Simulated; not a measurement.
# Te2Li2Tb2, PBE +U: a self-consistent calculation at fixed positions

Program: an electronic-structure code (development build), plane waves with its own PAW datasets. The cell is a known structure type with other elements put in, at an estimated volume. It was generated, and needn't be a real material.

## Input

Lengths are in Å, energies in eV and positions fractional. Keys for the starting density, mixing and convergence are left out.

```yaml
crystal:
  lattice:
    - [4.672878, 0.0, 0.0]
    - [0.0, 4.672878, 0.0]
    - [0.0, 0.0, 7.452077]
  atoms:
    - { symbol: Te, position: [0.25, 0.25, 0.2056] }
    - { symbol: Te, position: [0.75, 0.75, 0.7944] }
    - { symbol: Li, position: [0.75, 0.25, 0.0] }
    - { symbol: Li, position: [0.25, 0.75, 0.0] }
    - { symbol: Tb, position: [0.25, 0.25, 0.67] }
    - { symbol: Tb, position: [0.75, 0.75, 0.33] }
kpoints:
  mp_grid: { grid: [4, 4, 3], shift: [0.0, 0.0, 0.0] }
magnetization:
  spin_polarized: false
scf:
  occupations: { method: fermi_dirac }
hamiltonian:
  pseudopotentials: { kind: paw }
  xc: pbe
  hubbard:
    projectors: all-electron-ortho-atomic
    sites: [{ species: Te, l: p, u_eff: 6.36 }]
basis:
  ecutwfc: 420
```

## Result

- Free energy: -34245.9666 eV per cell, -5707.6611 eV per atom (its zero depends on the PAW datasets)
- Energy extrapolated to zero smearing: -34245.0567 eV per cell
- Valence electrons: 76
- k-points at the start of the run: 12
- Spin: not polarised

Electrons near each atom are the smooth valence density's integral over a sphere (radii in Å: Te 1.40, Li 1.40, Tb 1.40). The spheres may overlap, only waves up to 11 Å⁻¹ are summed, and the values aren't ionic charges.

| Atom | Electrons |
|---|---|
| Te 1 | 14.32 |
| Te 2 | 14.32 |
| Li 3 | 2.73 |
| Li 4 | 2.73 |
| Tb 5 | 16.80 |
| Tb 6 | 16.80 |

Eigenvalues of the Hubbard occupation matrices (for one spin):

- Te 1 5p: 0.83 0.83 0.83
- Te 2 5p: 0.83 0.83 0.83

Long-wave Fourier components of the smooth valence density, as its integral over the cell times exp(-iG·r), in electrons:

| h k l | d, Å | Re | Im |
|---|---|---|---|
| 0 0 1 | 7.452 | -3.24 | 0.00 |
| 0 1 1 | 3.959 | 1.89 | 0.00 |
| 0 1 -1 | 3.959 | -1.89 | 0.00 |
| 1 0 1 | 3.959 | 1.89 | 0.00 |
| 1 0 -1 | 3.959 | -1.89 | 0.00 |
| 0 0 2 | 3.726 | -29.2 | 0.00 |
| 1 1 0 | 3.304 | -41.6 | 0.00 |
| 1 -1 0 | 3.304 | 41.6 | 0.00 |
| 1 1 1 | 3.021 | 9.70 | 0.00 |
| 1 1 -1 | 3.021 | 9.70 | 0.00 |
| 1 -1 1 | 3.021 | -9.70 | 0.00 |
| 1 -1 -1 | 3.021 | -9.70 | 0.00 |
| 0 1 2 | 2.913 | -29.2 | 0.00 |
| 0 1 -2 | 2.913 | 29.2 | 0.00 |

This state isn't known to be the ground state.
